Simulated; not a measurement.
# ICrO2S4Nd2, PBE: a self-consistent calculation at fixed positions

Program: an electronic-structure code (development build), plane waves with its own PAW datasets. The cell is a crystal's, with a point defect. It was generated, and needn't be a real material.

## Input

Lengths are in Å, energies in eV and positions fractional. Keys for the starting density, mixing and convergence are left out.

```yaml
crystal:
  lattice:
    - [4.2e-05, -0.015833, 3.808788]
    - [0.057458, -8.247965, 0.034038]
    - [5.915893, -0.028886, 1.90446]
  atoms:
    - { symbol: I, position: [0.480967, 0.486679, 0.00569] }
    - { symbol: Cr, position: [0.982672, 0.993511, 0.992302] }
    - { symbol: O, position: [0.820741, 0.951046, 0.32982] }
    - { symbol: O, position: [0.139885, 0.053125, 0.690585] }
    - { symbol: S, position: [0.52437, 0.768978, 0.939445] }
    - { symbol: S, position: [0.454656, 0.206305, 0.09287] }
    - { symbol: Nd, position: [0.288919, 0.78688, 0.430003] }
    - { symbol: Nd, position: [0.712307, 0.204271, 0.543528] }
    - { symbol: S, position: [0.835855, 0.529039, 0.258133] }
    - { symbol: S, position: [0.162277, 0.483341, 0.711987] }
kpoints:
  mp_grid: { grid: [5, 3, 3], shift: [0.5, 0.5, 0.5] }
magnetization:
  spin_polarized: false
scf:
  occupations: { method: fermi_dirac }
  lower_state_search: "off"
hamiltonian:
  pseudopotentials: { kind: paw }
  xc: pbe
basis:
  ecutwfc: 420
```

## Result

- Free energy: -30297.2408 eV per cell, -3029.7241 eV per atom (its zero depends on the PAW datasets)
- Energy extrapolated to zero smearing: -30296.5342 eV per cell
- Valence electrons: 95
- k-points at the start of the run: 23
- Spin: not polarised

Electrons near each atom are the smooth valence density's integral over a sphere (radii in Å: I 1.40, Cr 1.40, O 0.95, S 1.32, Nd 1.40). The spheres may overlap, only waves up to 11 Å⁻¹ are summed, and the values aren't ionic charges.

| Atom | Electrons |
|---|---|
| I 1 | 15.39 |
| Cr 2 | 13.48 |
| O 3 | 5.65 |
| O 4 | 5.67 |
| S 5 | 5.43 |
| S 6 | 5.42 |
| Nd 7 | 11.50 |
| Nd 8 | 11.46 |
| S 9 | 5.51 |
| S 10 | 5.40 |

Long-wave Fourier components of the smooth valence density, as its integral over the cell times exp(-iG·r), in electrons:

| h k l | d, Å | Re | Im |
|---|---|---|---|
| 0 1 0 | 8.248 | 6.37 | -0.14 |
| 0 0 1 | 5.916 | 8.51 | -2.35 |
| 0 1 1 | 4.831 | -0.94 | 0.89 |
| 0 1 -1 | 4.783 | -15.0 | -0.37 |
| 0 2 0 | 4.124 | 16.3 | 0.18 |
| 1 0 0 | 3.626 | -2.71 | 0.02 |
| 1 0 1 | 3.625 | 1.03 | 1.65 |
| 0 2 1 | 3.400 | 28.4 | 4.28 |
| 0 2 -1 | 3.366 | 18.6 | 0.74 |
| 1 1 1 | 3.333 | 9.39 | 2.24 |
| 1 1 0 | 3.325 | 29.3 | 4.00 |
| 1 -1 0 | 3.313 | 11.0 | 2.47 |
| 1 -1 1 | 3.305 | 28.6 | 1.59 |
| 0 0 2 | 2.958 | 21.0 | 1.02 |

This state isn't known to be the ground state.
